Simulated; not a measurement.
# AuF5Cu, r2SCAN: a self-consistent calculation at fixed positions

Program: an electronic-structure code (development build), plane waves with its own PAW datasets. The cell is strained, with displaced atoms. It was generated, and needn't be a real material.

## Input

Lengths are in Å, energies in eV and positions fractional. Keys for the starting density, mixing and convergence are left out.

```yaml
crystal:
  lattice:
    - [5.516691, -0.003087, 0.014968]
    - [0.029262, 5.005821, 0.000656]
    - [-0.553172, -1.122591, 3.461194]
  atoms:
    - { symbol: Au, position: [0.945692, 0.019477, 0.005363] }
    - { symbol: F, position: [0.109995, 0.31925, 0.839825] }
    - { symbol: F, position: [0.904401, 0.705612, 0.196174] }
    - { symbol: F, position: [0.521441, 0.546197, 0.625046] }
    - { symbol: F, position: [0.695962, 0.106469, 0.866123] }
    - { symbol: F, position: [0.332484, 0.85634, 0.127957] }
    - { symbol: Cu, position: [0.488244, 0.53728, 0.032612] }
kpoints:
  mp_grid: { grid: [4, 4, 5], shift: [0.5, 0.5, 0.5] }
magnetization:
  spin_polarized: false
scf:
  occupations: { method: fermi_dirac, width: 0.0225 }
  lower_state_search: "off"
hamiltonian:
  pseudopotentials: { kind: paw }
  xc: r2scan
total_charge: 1
basis:
  ecutwfc: 500
```

## Result

- Free energy: -23836.2172 eV per cell, -3405.1739 eV per atom (its zero depends on the PAW datasets)
- Energy extrapolated to zero smearing: -23836.2090 eV per cell
- Valence electrons: 72
- k-points at the start of the run: 40
- Spin: not polarised

Electrons near each atom are the smooth valence density's integral over a sphere (radii in Å: Au 1.40, F 0.96, Cu 1.40). The spheres may overlap, only waves up to 11 Å⁻¹ are summed, and the values aren't ionic charges.

| Atom | Electrons |
|---|---|
| Au 1 | 19.25 |
| F 2 | 6.61 |
| F 3 | 6.64 |
| F 4 | 6.87 |
| F 5 | 7.27 |
| F 6 | 6.66 |
| Cu 7 | 19.79 |

Long-wave Fourier components of the smooth valence density, as its integral over the cell times exp(-iG·r), in electrons:

| h k l | d, Å | Re | Im |
|---|---|---|---|
| 1 0 0 | 5.451 | -3.42 | 4.77 |
| 0 1 0 | 4.762 | -2.77 | 5.30 |
| 1 -1 0 | 3.664 | 24.8 | 13.9 |
| 1 1 0 | 3.513 | 27.0 | -0.83 |
| 0 0 1 | 3.463 | 36.1 | 0.23 |
| 0 1 -1 | 3.332 | -9.26 | 1.74 |
| 1 0 -1 | 3.150 | 3.46 | 3.05 |
| 1 1 -1 | 3.005 | 20.9 | 1.71 |
| 1 0 1 | 2.739 | -1.14 | 0.11 |
| 2 0 0 | 2.726 | 22.9 | 8.35 |
| 1 -1 1 | 2.704 | 2.62 | 11.2 |
| 0 1 1 | 2.463 | 15.5 | -0.12 |
| 2 -1 0 | 2.410 | -1.86 | 1.62 |
| 0 2 0 | 2.381 | 17.0 | -9.43 |

This state isn't known to be the ground state.
